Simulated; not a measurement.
# Sb2Mn2Eu, PBE +U: a self-consistent calculation at fixed positions

Program: an electronic-structure code (development build), plane waves with its own PAW datasets. The cell is strained, with displaced atoms. It was generated, and needn't be a real material.

## Input

Lengths are in Å, energies in eV and positions fractional. Keys for the starting density, mixing and convergence are left out.

```yaml
crystal:
  lattice:
    - [4.421345, -0.020467, 0.001121]
    - [-2.228397, 3.891668, -0.052215]
    - [0.00188, -0.099975, 7.588064]
  atoms:
    - { symbol: Sb, position: [0.330391, 0.699421, 0.226732] }
    - { symbol: Sb, position: [0.633779, 0.349184, 0.777961] }
    - { symbol: Mn, position: [0.37591, 0.684623, 0.592059] }
    - { symbol: Mn, position: [0.64903, 0.330701, 0.397428] }
    - { symbol: Eu, position: [0.0003, 0.016105, 0.98604] }
kpoints:
  mp_grid: { grid: [5, 5, 3], shift: [0.0, 0.0, 0.0] }
magnetization:
  spin_polarized: true
scf:
  occupations: { method: fermi_dirac }
hamiltonian:
  pseudopotentials: { kind: paw }
  xc: pbe
  hubbard:
    projectors: all-electron-ortho-atomic
    sites:
      - { species: Eu, l: f, u_eff: 6.54 }
      - { species: Mn, l: d, u_eff: 5.94 }
basis:
  ecutwfc: 420
```

## Result

- Free energy: -29530.7926 eV per cell, -5906.1585 eV per atom (its zero depends on the PAW datasets)
- Energy extrapolated to zero smearing: -29530.7866 eV per cell
- Valence electrons: 77
- k-points at the start of the run: 38
- Spin: collinear
- Total spin moment of the cell: about 7.0 μB

Electrons near each atom are the smooth valence density's integral over a sphere (radii in Å: Sb 1.40, Mn 1.40, Eu 1.40). The spheres may overlap, only waves up to 11 Å⁻¹ are summed, and the values aren't ionic charges. The spin moments are the program's own, from other spheres that don't overlap.

| Atom | Electrons | Spin moment, μB |
|---|---|---|
| Sb 1 | 13.32 | -0.04 |
| Sb 2 | 13.36 | -0.01 |
| Mn 3 | 13.86 | -4.55 |
| Mn 4 | 13.84 | 4.56 |
| Eu 5 | 14.98 | 6.86 |

Long-wave Fourier components of the smooth valence density, as its integral over the cell times exp(-iG·r), in electrons:

| h k l | d, Å | Re | Im |
|---|---|---|---|
| 0 0 1 | 7.586 | -3.21 | 0.52 |
| 0 1 0 | 3.880 | -8.20 | 0.79 |
| 1 -1 0 | 3.857 | -6.89 | -1.19 |
| 1 0 0 | 3.826 | -15.7 | -0.23 |
| 0 0 2 | 3.793 | -0.82 | 3.18 |
| 0 1 -1 | 3.492 | 11.3 | -1.02 |
| 1 -1 1 | 3.457 | 21.6 | 6.00 |
| 1 0 -1 | 3.434 | 27.1 | 0.57 |
| 1 -1 -1 | 3.420 | 11.4 | -6.25 |
| 0 1 1 | 3.418 | 23.3 | -2.77 |
| 1 0 1 | 3.399 | 14.5 | -1.75 |
| 0 1 -2 | 2.749 | -8.02 | -0.58 |
| 1 -1 2 | 2.723 | 34.2 | 5.66 |
| 1 0 -2 | 2.711 | 31.0 | -1.07 |

This state isn't known to be the ground state.
